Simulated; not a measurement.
# F3Ni, LDA with spin-orbit coupling: a self-consistent calculation at fixed positions

Program: an electronic-structure code (development build), plane waves with its own PAW datasets. The cell is a known structure type with other elements put in, at an estimated volume. It was generated, and needn't be a real material.

## Input

Lengths are in Å, energies in eV and positions fractional. Keys for the starting density, mixing and convergence are left out.

```yaml
crystal:
  lattice:
    - [3.80526946, 0.0, 0.0]
    - [0.0, 3.80526946, 0.0]
    - [0.0, 0.0, 3.80526946]
  atoms:
    - { symbol: F, position: [0.5, 0.0, 0.0] }
    - { symbol: F, position: [0.0, 0.5, 0.0] }
    - { symbol: F, position: [0.0, 0.0, 0.5] }
    - { symbol: Ni, position: [0.0, 0.0, 0.0], spin: 2, spin_axis: [0.0, 0.0, 1.0] }
kpoints:
  mp_grid: { grid: [5, 5, 5], shift: [0.5, 0.5, 0.5] }
magnetization:
  noncollinear: true
  spin_orbit: true
scf:
  occupations: { method: fermi_dirac }
hamiltonian:
  pseudopotentials: { kind: paw_fr }
  xc: lda
basis:
  ecutwfc: 420
```

## Result

- Free energy: -8152.2079 eV per cell, -2038.0520 eV per atom (its zero depends on the PAW datasets)
- Energy extrapolated to zero smearing: -8152.1356 eV per cell
- Valence electrons: 39
- k-points at the start of the run: 18
- Spin: spinor wavefunctions
- Total spin moment of the cell: about (0.0, 0.0, 0.9) μB

Electrons near each atom are the smooth valence density's integral over a sphere (radii in Å: F 0.96, Ni 1.38). The spheres may overlap, only waves up to 11 Å⁻¹ are summed, and the values aren't ionic charges. The spin moments are the program's own, under a smooth weight round each atom that overlaps its neighbours', so an atom can show some of a neighbour's spin and they needn't add up to the total.

| Atom | Electrons | Spin moment (x, y, z), μB |
|---|---|---|
| F 1 | 6.64 | 0.00, 0.00, 0.12 |
| F 2 | 6.64 | 0.00, 0.00, 0.12 |
| F 3 | 6.64 | 0.00, 0.00, 0.12 |
| Ni 4 | 18.22 | 0.00, 0.00, 0.72 |

Long-wave Fourier components of the smooth valence density, as the integral over the cell of the density times exp(-iG·r), in electrons:

| h k l | d, Å | Re | Im |
|---|---|---|---|
| 0 0 1 | 3.805 | 20.5 | 0.00 |
| 0 1 0 | 3.805 | 20.5 | 0.00 |
| 1 0 0 | 3.805 | 20.5 | 0.00 |
| 0 1 1 | 2.691 | 7.50 | 0.00 |
| 0 1 -1 | 2.691 | 7.50 | 0.00 |
| 1 0 1 | 2.691 | 7.50 | 0.00 |
| 1 0 -1 | 2.691 | 7.50 | 0.00 |
| 1 1 0 | 2.691 | 7.50 | 0.00 |
| 1 -1 0 | 2.691 | 7.50 | 0.00 |
| 1 1 1 | 2.197 | -1.78 | 0.00 |
| 1 1 -1 | 2.197 | -1.78 | 0.00 |
| 1 -1 1 | 2.197 | -1.78 | 0.00 |
| 1 -1 -1 | 2.197 | -1.78 | 0.00 |
| 0 0 2 | 1.903 | 21.1 | 0.00 |

This state isn't known to be the ground state.
